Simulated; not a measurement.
# F3Mo, PBE with spin-orbit coupling: a self-consistent calculation at fixed positions

Program: an electronic-structure code (development build), plane waves with its own PAW datasets. The cell is strained, with displaced atoms. It was generated, and needn't be a real material.

## Input

Lengths are in Å, energies in eV and positions fractional. Keys for the starting density, mixing and convergence are left out.

```yaml
crystal:
  lattice:
    - [3.994276, 0.137245, -0.089076]
    - [0.137245, 3.94077, 0.064439]
    - [-0.089076, 0.064439, 3.99274]
  atoms:
    - { symbol: F, position: [0.514997, 0.037876, 0.004924] }
    - { symbol: F, position: [0.989397, 0.516357, 0.994955] }
    - { symbol: F, position: [0.98549, 0.985902, 0.511729] }
    - { symbol: Mo, position: [0.027567, 0.042928, 0.991789] }
kpoints:
  mp_grid: { grid: [5, 5, 5], shift: [0.0, 0.0, 0.0] }
magnetization:
  noncollinear: true
  spin_orbit: true
scf:
  occupations: { method: fermi_dirac }
hamiltonian:
  pseudopotentials: { kind: paw_fr }
  xc: pbe
basis:
  ecutwfc: 420
```

## Result

- Free energy: -7381.6409 eV per cell, -1845.4102 eV per atom (its zero depends on the PAW datasets)
- Energy extrapolated to zero smearing: -7381.5742 eV per cell
- Valence electrons: 35
- k-points at the start of the run: 63
- Spin: spinor wavefunctions, with every site's spin moment under 0.01 μB

Electrons near each atom are the smooth valence density's integral over a sphere (radii in Å: F 0.96, Mo 1.40). The spheres may overlap, only waves up to 11 Å⁻¹ are summed, and the values aren't ionic charges.

| Atom | Electrons |
|---|---|
| F 1 | 6.77 |
| F 2 | 6.80 |
| F 3 | 6.77 |
| Mo 4 | 13.21 |

Long-wave Fourier components of the smooth valence density, as the integral over the cell of the density times exp(-iG·r), in electrons:

| h k l | d, Å | Re | Im |
|---|---|---|---|
| 0 0 1 | 3.988 | 15.7 | 0.95 |
| 1 0 0 | 3.984 | 15.5 | -0.10 |
| 0 1 0 | 3.932 | 15.1 | -2.79 |
| 1 1 0 | 2.902 | 1.56 | -0.30 |
| 1 0 -1 | 2.886 | 1.91 | -2.02 |
| 0 1 1 | 2.850 | 1.64 | -2.70 |
| 1 0 1 | 2.755 | 1.77 | 0.21 |
| 0 1 -1 | 2.752 | 1.43 | -3.45 |
| 1 -1 0 | 2.705 | 1.83 | -0.93 |
| 1 1 -1 | 2.356 | -8.46 | -2.25 |
| 1 1 1 | 2.338 | -8.19 | -1.04 |
| 1 -1 -1 | 2.299 | -7.89 | -1.51 |
| 1 -1 1 | 2.183 | -7.78 | -0.26 |
| 0 0 2 | 1.994 | 16.2 | -0.14 |

A later search on this cell and these settings reached a state 107 meV per atom lower, so the state above isn't the ground state.
